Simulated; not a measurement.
# TaBr, r2SCAN: a self-consistent calculation at fixed positions

Program: an electronic-structure code (development build), plane waves with its own PAW datasets. The cell is a known structure type with other elements put in, at an estimated volume. It was generated, and needn't be a real material.

## Input

Lengths are in Å, energies in eV and positions fractional. Keys for the starting density, mixing and convergence are left out.

```yaml
crystal:
  lattice:
    - [0.0, 2.753629, 2.753629]
    - [2.753629, 0.0, 2.753629]
    - [2.753629, 2.753629, 0.0]
  atoms:
    - { symbol: Ta, position: [0.0, 0.0, 0.0] }
    - { symbol: Br, position: [0.5, 0.5, 0.5] }
kpoints:
  mp_grid: { grid: [6, 6, 6], shift: [0.0, 0.0, 0.0] }
magnetization:
  spin_polarized: false
scf:
  occupations: { method: cold, width: 0.092 }
  lower_state_search: "off"
hamiltonian:
  pseudopotentials: { kind: paw }
  xc: r2scan
basis:
  ecutwfc: 500
```

## Result

- Free energy: -12733.7836 eV per cell, -6366.8918 eV per atom (its zero depends on the PAW datasets)
- Energy extrapolated to zero smearing: -12733.7811 eV per cell
- Valence electrons: 20
- k-points at the start of the run: 16
- Spin: not polarised

Electrons near each atom are the smooth valence density's integral over a sphere (radii in Å: Ta 1.40, Br 1.40). The spheres may overlap, only waves up to 11 Å⁻¹ are summed, and the values aren't ionic charges.

| Atom | Electrons |
|---|---|
| Ta 1 | 11.08 |
| Br 2 | 6.37 |

Long-wave Fourier components of the smooth valence density, as its integral over the cell times exp(-iG·r), in electrons:

| h k l | d, Å | Re | Im |
|---|---|---|---|
| 0 0 1 | 3.180 | 3.94 | 0.00 |
| 0 1 0 | 3.180 | 3.94 | 0.00 |
| 1 0 0 | 3.180 | 3.94 | 0.00 |
| 1 1 1 | 3.180 | 3.94 | 0.00 |
| 0 1 1 | 2.754 | 8.20 | 0.00 |
| 1 0 1 | 2.754 | 8.20 | 0.00 |
| 1 1 0 | 2.754 | 8.20 | 0.00 |
| 0 1 -1 | 1.947 | 3.97 | 0.00 |
| 1 0 -1 | 1.947 | 3.97 | 0.00 |
| 1 1 2 | 1.947 | 3.97 | 0.00 |
| 1 2 1 | 1.947 | 3.97 | 0.00 |
| 1 -1 0 | 1.947 | 3.97 | 0.00 |
| 2 1 1 | 1.947 | 3.97 | 0.00 |
| 1 1 -1 | 1.661 | 2.14 | 0.00 |

This state isn't known to be the ground state.
